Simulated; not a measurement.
# Sm2Si4Ru4, PBE +U: a self-consistent calculation at fixed positions

Program: an electronic-structure code (development build), plane waves with its own PAW datasets. The cell is strained, with displaced atoms. It was generated, and needn't be a real material.

## Input

Lengths are in Å, energies in eV and positions fractional. Keys for the starting density, mixing and convergence are left out.

```yaml
crystal:
  lattice:
    - [-2.017462, 2.026027, 4.597464]
    - [4.262104, 0.01318, 0.0924]
    - [2.043822, 6.332607, -4.695981]
  atoms:
    - { symbol: Sm, position: [0.999095, 0.017692, 0.998816], spin: 5.0 }
    - { symbol: Sm, position: [0.463147, 0.005299, 0.492764], spin: 5.0 }
    - { symbol: Si, position: [0.072007, 0.406919, 0.31099] }
    - { symbol: Si, position: [0.584389, 0.381465, 0.813742] }
    - { symbol: Si, position: [0.437293, 0.578003, 0.19228] }
    - { symbol: Si, position: [0.950438, 0.640281, 0.677993] }
    - { symbol: Ru, position: [0.141247, 0.266411, 0.614198], spin: 2.0 }
    - { symbol: Ru, position: [0.640205, 0.272863, 0.139809], spin: 2.0 }
    - { symbol: Ru, position: [0.412484, 0.784343, 0.886744], spin: 2.0 }
    - { symbol: Ru, position: [0.879623, 0.720116, 0.391224], spin: 2.0 }
kpoints:
  mp_grid: { grid: [4, 5, 3], shift: [0.5, 0.0, 0.5] }
magnetization:
  spin_polarized: true
scf:
  occupations: { method: fermi_dirac, width: 0.0239 }
hamiltonian:
  pseudopotentials: { kind: paw }
  xc: pbe
  hubbard:
    projectors: all-electron-ortho-atomic
    sites:
      - { species: Ru, l: d, u: 3.32, j: 0.49 }
      - { species: Sm, l: f, u: 7.05, j: 0.58 }
basis:
  ecutwfc: 420
```

## Result

- Free energy: -42540.8991 eV per cell, -4254.0899 eV per atom (its zero depends on the PAW datasets)
- Energy extrapolated to zero smearing: -42540.8946 eV per cell
- Valence electrons: 112
- k-points at the start of the run: 30
- Spin: collinear
- Total spin moment of the cell: about 10.5 μB

Electrons near each atom are the smooth valence density's integral over a sphere (radii in Å: Sm 1.40, Si 1.40, Ru 1.40). The spheres may overlap, only waves up to 11 Å⁻¹ are summed, and the values aren't ionic charges. The spin moments are the program's own, from other spheres that don't overlap.

| Atom | Electrons | Spin moment, μB |
|---|---|---|
| Sm 1 | 13.60 | 5.05 |
| Sm 2 | 13.66 | 5.04 |
| Si 3 | 4.18 | 0.00 |
| Si 4 | 3.84 | 0.00 |
| Si 5 | 4.15 | 0.00 |
| Si 6 | 3.99 | 0.00 |
| Ru 7 | 15.52 | -0.02 |
| Ru 8 | 15.58 | -0.02 |
| Ru 9 | 15.43 | -0.04 |
| Ru 10 | 15.64 | -0.01 |

Long-wave Fourier components of the smooth valence density, as its integral over the cell times exp(-iG·r), in electrons:

| h k l | d, Å | Re | Im |
|---|---|---|---|
| 0 0 1 | 7.696 | -2.18 | -2.04 |
| 1 0 0 | 4.932 | -1.25 | -0.65 |
| 1 0 -1 | 4.664 | -27.6 | 5.57 |
| 0 1 0 | 3.941 | 12.8 | -1.85 |
| 0 0 2 | 3.848 | 19.4 | 1.00 |
| 1 -1 -1 | 3.810 | 17.6 | 3.81 |
| 1 0 1 | 3.779 | 12.7 | 3.78 |
| 0 1 1 | 3.750 | 1.60 | 3.65 |
| 1 -1 0 | 3.672 | -1.03 | -3.72 |
| 1 0 -2 | 3.438 | 4.58 | -1.77 |
| 0 1 -1 | 3.308 | 4.60 | -3.42 |
| 1 -1 -2 | 3.205 | 1.63 | 3.58 |
| 0 1 2 | 2.993 | -16.4 | 6.23 |
| 1 -1 1 | 2.972 | -17.4 | 7.16 |

This state isn't known to be the ground state. An open f shell has many self-consistent states, and a run often ends in a higher one.
